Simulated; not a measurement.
# W2, PBE: a self-consistent calculation at fixed positions

Program: an electronic-structure code (development build), plane waves with its own PAW datasets. The cell matches entry 9006514 of the Crystallography Open Database, at 0.982 times its volume per atom.

## Input

Lengths are in Å, energies in eV and positions fractional. Keys for the starting density, mixing and convergence are left out.

```yaml
crystal:
  lattice:
    - [-3.19765478, 3.19765478, 3.19765478]
    - [1.59882739, -1.59882739, 1.59882739]
    - [1.59882739, 1.59882739, -1.59882739]
  atoms:
    - { symbol: W, position: [0.0, 0.0, 0.0] }
    - { symbol: W, position: [0.5, 0.0, 0.0] }
kpoints:
  mp_grid: { grid: [4, 8, 8], shift: [0.5, 0.0, 0.0] }
magnetization:
  spin_polarized: false
scf:
  occupations: { method: cold, width: 0.0779 }
hamiltonian:
  pseudopotentials: { kind: paw }
  xc: pbe
basis:
  ecutwfc: 420
```

## Result

- Free energy: -20769.6445 eV per cell, -10384.8222 eV per atom (its zero depends on the PAW datasets)
- Energy extrapolated to zero smearing: -20769.6439 eV per cell
- Valence electrons: 28
- k-points at the start of the run: 50
- Spin: not polarised

Electrons near each atom are the smooth valence density's integral over a sphere (radii in Å: W 1.40). The spheres may overlap, only waves up to 11 Å⁻¹ are summed, and the values aren't ionic charges.

| Atom | Electrons |
|---|---|
| W 1 | 12.59 |
| W 2 | 12.59 |

Long-wave Fourier components of the smooth valence density, as its integral over the cell times exp(-iG·r), in electrons:

| h k l | d, Å | Re | Im |
|---|---|---|---|
| 0 0 1 | 2.261 | 9.72 | 0.00 |
| 0 1 0 | 2.261 | 9.72 | 0.00 |
| 0 1 -1 | 2.261 | 9.69 | 0.00 |
| 2 0 0 | 2.261 | 9.75 | 0.00 |
| 2 0 -1 | 2.261 | 9.72 | 0.00 |
| 2 -1 0 | 2.261 | 9.72 | 0.00 |
| 2 1 -1 | 1.599 | 4.40 | 0.00 |
| 2 -1 1 | 1.599 | 4.40 | 0.00 |
| 2 -1 -1 | 1.599 | 4.40 | 0.00 |
| 0 1 1 | 1.305 | 2.11 | 0.00 |
| 0 1 -2 | 1.305 | 2.11 | 0.00 |
| 0 2 -1 | 1.305 | 2.11 | 0.00 |
| 2 0 1 | 1.305 | 2.13 | 0.00 |
| 2 0 -2 | 1.305 | 2.13 | 0.00 |

This state isn't known to be the ground state.
